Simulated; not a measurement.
# Mg2O2, r2SCAN: a self-consistent calculation at fixed positions

Program: an electronic-structure code (development build), plane waves with its own PAW datasets. The cell is strained, with displaced atoms. It was generated, and needn't be a real material.

## Input

Lengths are in Å, energies in eV and positions fractional. Keys for the starting density, mixing and convergence are left out.

```yaml
crystal:
  lattice:
    - [-2.173757, 4.317385, 2.102036]
    - [2.244286, -0.032216, 2.236996]
    - [2.239714, 2.205492, -0.027644]
  atoms:
    - { symbol: Mg, position: [0.015188, 0.972968, 0.04183] }
    - { symbol: Mg, position: [0.474003, 0.543945, 0.984281] }
    - { symbol: O, position: [0.256176, 0.733793, 0.498459] }
    - { symbol: O, position: [0.730431, 0.221188, 0.52224] }
kpoints:
  mp_grid: { grid: [4, 7, 7], shift: [0.0, 0.0, 0.5] }
magnetization:
  spin_polarized: false
scf:
  occupations: { method: fermi_dirac }
  lower_state_search: "off"
hamiltonian:
  pseudopotentials: { kind: paw }
  xc: r2scan
basis:
  ecutwfc: 500
```

## Result

- Free energy: -4995.8465 eV per cell, -1248.9616 eV per atom (its zero depends on the PAW datasets)
- Energy extrapolated to zero smearing: -4995.8465 eV per cell
- Valence electrons: 32
- k-points at the start of the run: 99
- Spin: not polarised

Electrons near each atom are the smooth valence density's integral over a sphere (radii in Å: Mg 1.40, O 0.95). The spheres may overlap, only waves up to 11 Å⁻¹ are summed, and the values aren't ionic charges.

| Atom | Electrons |
|---|---|
| Mg 1 | 9.22 |
| Mg 2 | 9.48 |
| O 3 | 5.78 |
| O 4 | 5.70 |

Long-wave Fourier components of the smooth valence density, as its integral over the cell times exp(-iG·r), in electrons:

| h k l | d, Å | Re | Im |
|---|---|---|---|
| 1 0 0 | 4.976 | -0.85 | -2.13 |
| 0 1 0 | 2.712 | 0.49 | 3.08 |
| 0 1 1 | 2.691 | 0.37 | 0.57 |
| 1 0 1 | 2.684 | -0.16 | -4.11 |
| 1 -1 0 | 2.592 | 4.22 | 1.93 |
| 0 0 1 | 2.585 | 4.83 | -0.54 |
| 1 1 1 | 2.542 | 5.03 | -2.31 |
| 2 0 0 | 2.488 | 4.79 | 0.20 |
| 1 -1 -1 | 2.224 | 18.9 | 1.80 |
| 1 1 0 | 2.215 | 19.0 | 1.03 |
| 2 0 1 | 2.188 | 17.9 | -0.02 |
| 1 0 -1 | 2.036 | 0.88 | 0.75 |
| 2 -1 0 | 2.031 | 1.40 | -5.41 |
| 2 1 1 | 1.991 | 0.57 | -2.33 |

This state isn't known to be the ground state.
